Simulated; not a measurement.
# PtSnHf, PBE: a self-consistent calculation at fixed positions

Program: an electronic-structure code (development build), plane waves with its own PAW datasets. The cell is strained, with displaced atoms. It was generated, and needn't be a real material.

## Input

Lengths are in Å, energies in eV and positions fractional. Keys for the starting density, mixing and convergence are left out.

```yaml
crystal:
  lattice:
    - [-0.009099, 3.159856, 3.214747]
    - [3.216886, -0.036553, 3.242201]
    - [3.176077, 3.146501, 0.004256]
  atoms:
    - { symbol: Pt, position: [0.50347, 0.49241, 0.447375] }
    - { symbol: Sn, position: [0.002561, 0.011359, 0.989092] }
    - { symbol: Hf, position: [0.199477, 0.275203, 0.192918] }
kpoints:
  mp_grid: { grid: [5, 5, 5], shift: [0.5, 0.0, 0.5] }
magnetization:
  spin_polarized: false
scf:
  occupations: { method: fermi_dirac }
  lower_state_search: "off"
hamiltonian:
  pseudopotentials: { kind: paw }
  xc: pbe
basis:
  ecutwfc: 420
```

## Result

- Free energy: -34268.5298 eV per cell, -11422.8433 eV per atom (its zero depends on the PAW datasets)
- Energy extrapolated to zero smearing: -34268.4964 eV per cell
- Valence electrons: 58
- k-points at the start of the run: 63
- Spin: not polarised

Electrons near each atom are the smooth valence density's integral over a sphere (radii in Å: Pt 1.40, Sn 1.40, Hf 1.40). The spheres may overlap, only waves up to 11 Å⁻¹ are summed, and the values aren't ionic charges.

| Atom | Electrons |
|---|---|
| Pt 1 | 17.03 |
| Sn 2 | 12.54 |
| Hf 3 | 24.27 |

Long-wave Fourier components of the smooth valence density, as the integral over the cell of the density times exp(-iG·r), in electrons:

| h k l | d, Å | Re | Im |
|---|---|---|---|
| 0 1 0 | 3.735 | -6.37 | -20.7 |
| 1 0 0 | 3.693 | 2.89 | -18.4 |
| 1 1 1 | 3.678 | -12.1 | 12.3 |
| 0 0 1 | 3.672 | 4.30 | -21.7 |
| 1 1 0 | 3.226 | 2.21 | -3.38 |
| 0 1 1 | 3.201 | 1.52 | 0.62 |
| 1 0 1 | 3.171 | 5.35 | -7.44 |
| 1 2 1 | 2.283 | 26.3 | 7.42 |
| 1 -1 0 | 2.271 | 26.3 | 6.16 |
| 0 1 -1 | 2.270 | 25.6 | -9.91 |
| 1 0 -1 | 2.261 | 27.2 | -3.77 |
| 2 1 1 | 2.253 | 22.5 | 12.5 |
| 1 1 2 | 2.235 | 20.6 | 15.6 |
| 1 2 0 | 1.953 | -1.14 | 10.5 |

This state isn't known to be the ground state.
